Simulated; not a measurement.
# Pr2Al2Sn2, r2SCAN: a self-consistent calculation at fixed positions

Program: an electronic-structure code (development build), plane waves with its own PAW datasets. The cell is a known structure type with other elements put in, then strained and with its atoms displaced. It was generated, and needn't be a real material.

## Input

Lengths are in Å, energies in eV and positions fractional. Keys for the starting density, mixing and convergence are left out.

```yaml
crystal:
  lattice:
    - [-0.073099, 4.359982, 0.033347]
    - [4.462064, -0.073099, 0.0546]
    - [2.100512, 2.086049, -7.720614]
  atoms:
    - { symbol: Pr, position: [0.553961, 0.610676, 0.848212] }
    - { symbol: Pr, position: [0.318971, 0.831637, 0.325248] }
    - { symbol: Al, position: [0.178492, 0.180244, 0.672848] }
    - { symbol: Al, position: [0.925046, 0.422652, 0.163616] }
    - { symbol: Sn, position: [0.997466, 0.997859, 0.001127] }
    - { symbol: Sn, position: [0.777919, 0.233466, 0.491226] }
kpoints:
  mp_grid: { grid: [4, 4, 3], shift: [0.5, 0.0, 0.0] }
magnetization:
  spin_polarized: false
scf:
  occupations: { method: fermi_dirac, width: 0.0129 }
  lower_state_search: standard
hamiltonian:
  pseudopotentials: { kind: paw }
  xc: r2scan
basis:
  ecutwfc: 500
```

## Result

- Free energy: -27055.4619 eV per cell, -4509.2436 eV per atom (its zero depends on the PAW datasets)
- Energy extrapolated to zero smearing: -27055.4526 eV per cell
- Valence electrons: 60
- k-points at the start of the run: 24
- Spin: not polarised

Electrons near each atom are the smooth valence density's integral over a sphere (radii in Å: Pr 1.40, Al 1.40, Sn 1.40). The spheres may overlap, only waves up to 11 Å⁻¹ are summed, and the values aren't ionic charges.

| Atom | Electrons |
|---|---|
| Pr 1 | 10.38 |
| Pr 2 | 10.37 |
| Al 3 | 2.19 |
| Al 4 | 2.27 |
| Sn 5 | 12.58 |
| Sn 6 | 12.53 |

Long-wave Fourier components of the smooth valence density, as its integral over the cell times exp(-iG·r), in electrons:

| h k l | d, Å | Re | Im |
|---|---|---|---|
| 0 0 1 | 7.762 | 1.53 | -1.57 |
| 0 1 0 | 4.314 | 8.63 | 0.37 |
| 0 1 1 | 4.258 | 5.01 | 3.23 |
| 1 0 0 | 4.213 | 2.89 | 5.08 |
| 1 0 1 | 4.179 | -0.60 | -8.12 |
| 0 0 2 | 3.881 | 11.7 | 12.1 |
| 0 1 -1 | 3.420 | 1.80 | 15.3 |
| 1 0 -1 | 3.359 | 10.8 | -1.40 |
| 0 1 2 | 3.337 | 1.57 | -14.5 |
| 1 0 2 | 3.308 | 14.8 | 3.27 |
| 1 -1 0 | 3.170 | -0.04 | 4.04 |
| 1 1 1 | 3.066 | 0.03 | -1.06 |
| 1 -1 1 | 2.941 | 18.9 | 9.09 |
| 1 -1 -1 | 2.928 | 22.4 | -10.8 |

This state isn't known to be the ground state.
